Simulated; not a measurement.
# Ni2TiGaO4Ba2Pb, r2SCAN +U: a self-consistent calculation at fixed positions

Program: an electronic-structure code (development build), plane waves with its own PAW datasets. The cell is a stack of two films. It was generated, and needn't be a real material.

## Input

Lengths are in Å, energies in eV and positions fractional. Keys for the starting density, mixing and convergence are left out.

```yaml
crystal:
  lattice:
    - [4.244037, 0.01443, 0.027108]
    - [-0.01443, -4.251617, -0.000262]
    - [0.066811, 0.000645, 10.482523]
  atoms:
    - { symbol: Ni, position: [0.238407, 0.904752, 0.208483] }
    - { symbol: Ni, position: [0.683144, 0.42504, 0.203432] }
    - { symbol: Ti, position: [0.22223, 0.422336, 0.082301] }
    - { symbol: Ga, position: [0.698039, 0.864989, 0.074097] }
    - { symbol: O, position: [0.634544, 0.648245, 0.649594] }
    - { symbol: O, position: [0.158675, 0.149588, 0.653112] }
    - { symbol: Ba, position: [0.658492, 0.194605, 0.834113] }
    - { symbol: Ba, position: [0.597928, 0.217883, 0.439549] }
    - { symbol: Pb, position: [0.138964, 0.706441, 0.656623] }
    - { symbol: O, position: [0.085619, 0.721882, 0.440035] }
    - { symbol: O, position: [0.16196, 0.71582, 0.859237] }
  symmetry: { detect: false, time_reversal: true }
kpoints:
  mp_grid: { grid: [4, 4, 2], shift: [0.5, 0.5, 0.5] }
magnetization:
  spin_polarized: true
scf:
  occupations: { method: fermi_dirac }
  lower_state_search: "off"
hamiltonian:
  pseudopotentials: { kind: paw }
  xc: r2scan
  hubbard:
    projectors: all-electron-ortho-atomic
    sites:
      - { species: Ni, l: d, u_eff: 3.38 }
      - { species: Ti, l: d, u_eff: 3.56 }
basis:
  ecutwfc: 500
```

## Result

- Free energy: -44104.1165 eV per cell, -4009.4651 eV per atom (its zero depends on the PAW datasets)
- Energy extrapolated to zero smearing: -44104.0806 eV per cell
- Valence electrons: 119
- k-points at the start of the run: 16
- Spin: collinear
- Total spin moment of the cell: about 2.3 μB

Electrons near each atom are the smooth valence density's integral over a sphere (radii in Å: Ni 1.38, Ti 1.40, Ga 1.40, O 0.95, Ba 1.40, Pb 1.40). The spheres may overlap, only waves up to 11 Å⁻¹ are summed, and the values aren't ionic charges. The spin moments are the program's own, from other spheres that don't overlap.

| Atom | Electrons | Spin moment, μB |
|---|---|---|
| Ni 1 | 17.45 | 0.92 |
| Ni 2 | 17.79 | -0.02 |
| Ti 3 | 10.83 | 1.30 |
| Ga 4 | 12.23 | -0.07 |
| O 5 | 5.70 | -0.01 |
| O 6 | 5.78 | 0.00 |
| Ba 7 | 7.40 | 0.00 |
| Ba 8 | 7.37 | -0.01 |
| Pb 9 | 12.47 | 0.00 |
| O 10 | 5.54 | -0.03 |
| O 11 | 5.59 | -0.01 |

Long-wave Fourier components of the smooth valence density, as its integral over the cell times exp(-iG·r), in electrons:

| h k l | d, Å | Re | Im |
|---|---|---|---|
| 0 0 1 | 10.482 | 10.9 | -17.6 |
| 0 0 2 | 5.241 | -19.2 | -35.6 |
| 0 1 0 | 4.252 | -3.82 | 14.7 |
| 1 0 0 | 4.244 | -1.69 | -7.37 |
| 1 0 1 | 3.951 | -0.99 | 14.6 |
| 0 1 -1 | 3.940 | 4.40 | -0.93 |
| 0 1 1 | 3.940 | -3.69 | -0.53 |
| 1 0 -1 | 3.916 | -11.2 | -5.06 |
| 0 0 3 | 3.494 | -14.8 | 0.07 |
| 1 0 2 | 3.319 | -2.03 | 5.65 |
| 0 1 -2 | 3.302 | -7.26 | -4.67 |
| 0 1 2 | 3.302 | 9.32 | 3.99 |
| 1 0 -2 | 3.278 | 6.17 | 3.61 |
| 1 -1 0 | 3.014 | -11.6 | -21.7 |

This state isn't known to be the ground state.
